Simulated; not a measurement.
# Al2N2LuFe2O4, BLYP: a self-consistent calculation at fixed positions

Program: an electronic-structure code (development build), plane waves with its own PAW datasets. The cell is a stack of two films. It was generated, and needn't be a real material.

## Input

Lengths are in Å, energies in eV and positions fractional. Keys for the starting density, mixing and convergence are left out.

```yaml
crystal:
  lattice:
    - [3.240844, -0.114947, -0.06428]
    - [-1.719969, 2.828528, 0.021046]
    - [-0.284133, -0.056627, 14.67259]
  atoms:
    - { symbol: Al, position: [0.942773, 0.727578, 0.096933] }
    - { symbol: Al, position: [0.267753, 0.394995, 0.250281] }
    - { symbol: "N", position: [0.947776, 0.746455, 0.215697] }
    - { symbol: "N", position: [0.268208, 0.383692, 0.058303] }
    - { symbol: Lu, position: [0.737275, 0.296382, 0.954734] }
    - { symbol: Fe, position: [0.057474, 0.959083, 0.724762] }
    - { symbol: Fe, position: [0.730591, 0.295001, 0.538002] }
    - { symbol: O, position: [0.04653, 0.946109, 0.557802] }
    - { symbol: O, position: [0.727495, 0.282337, 0.706671] }
    - { symbol: O, position: [0.058239, 0.959164, 0.877945] }
    - { symbol: O, position: [0.72153, 0.295653, 0.391831] }
kpoints:
  mp_grid: { grid: [7, 6, 2], shift: [0.0, 0.5, 0.0] }
magnetization:
  spin_polarized: false
scf:
  occupations: { method: fermi_dirac, width: 0.0733 }
  lower_state_search: "off"
hamiltonian:
  pseudopotentials: { kind: paw }
  xc: blyp
basis:
  ecutwfc: 420
```

## Result

- Free energy: -27862.7426 eV per cell, -2532.9766 eV per atom (its zero depends on the PAW datasets)
- Energy extrapolated to zero smearing: -27862.6455 eV per cell
- Valence electrons: 97
- k-points at the start of the run: 42
- Spin: not polarised

Electrons near each atom are the smooth valence density's integral over a sphere (radii in Å: Al 1.40, N 1.02, Lu 1.40, Fe 1.40, O 0.95). The spheres may overlap, only waves up to 11 Å⁻¹ are summed, and the values aren't ionic charges.

| Atom | Electrons |
|---|---|
| Al 1 | 3.84 |
| Al 2 | 2.64 |
| N 3 | 5.22 |
| N 4 | 5.17 |
| Lu 5 | 23.56 |
| Fe 6 | 16.13 |
| Fe 7 | 16.09 |
| O 8 | 5.69 |
| O 9 | 5.71 |
| O 10 | 5.73 |
| O 11 | 5.36 |

Long-wave Fourier components of the smooth valence density, as its integral over the cell times exp(-iG·r), in electrons:

| h k l | d, Å | Re | Im |
|---|---|---|---|
| 0 0 1 | 14.664 | 6.14 | 23.3 |
| 0 0 2 | 7.332 | 17.1 | -1.55 |
| 0 0 3 | 4.888 | 9.12 | 12.4 |
| 0 0 4 | 3.666 | 21.7 | 15.1 |
| 0 0 5 | 2.933 | -9.87 | 33.0 |
| 1 -1 0 | 2.882 | -13.6 | -26.8 |
| 1 -1 -1 | 2.845 | -9.96 | 0.79 |
| 1 -1 1 | 2.812 | 8.91 | 4.89 |
| 0 1 0 | 2.766 | 6.03 | -27.6 |
| 0 1 -1 | 2.723 | -12.0 | -16.4 |
| 0 1 1 | 2.713 | 1.64 | 10.7 |
| 1 -1 -2 | 2.710 | -24.8 | 9.11 |
| 1 0 0 | 2.708 | 17.1 | 26.1 |
| 1 0 -1 | 2.681 | 2.41 | -11.2 |

This state isn't known to be the ground state.
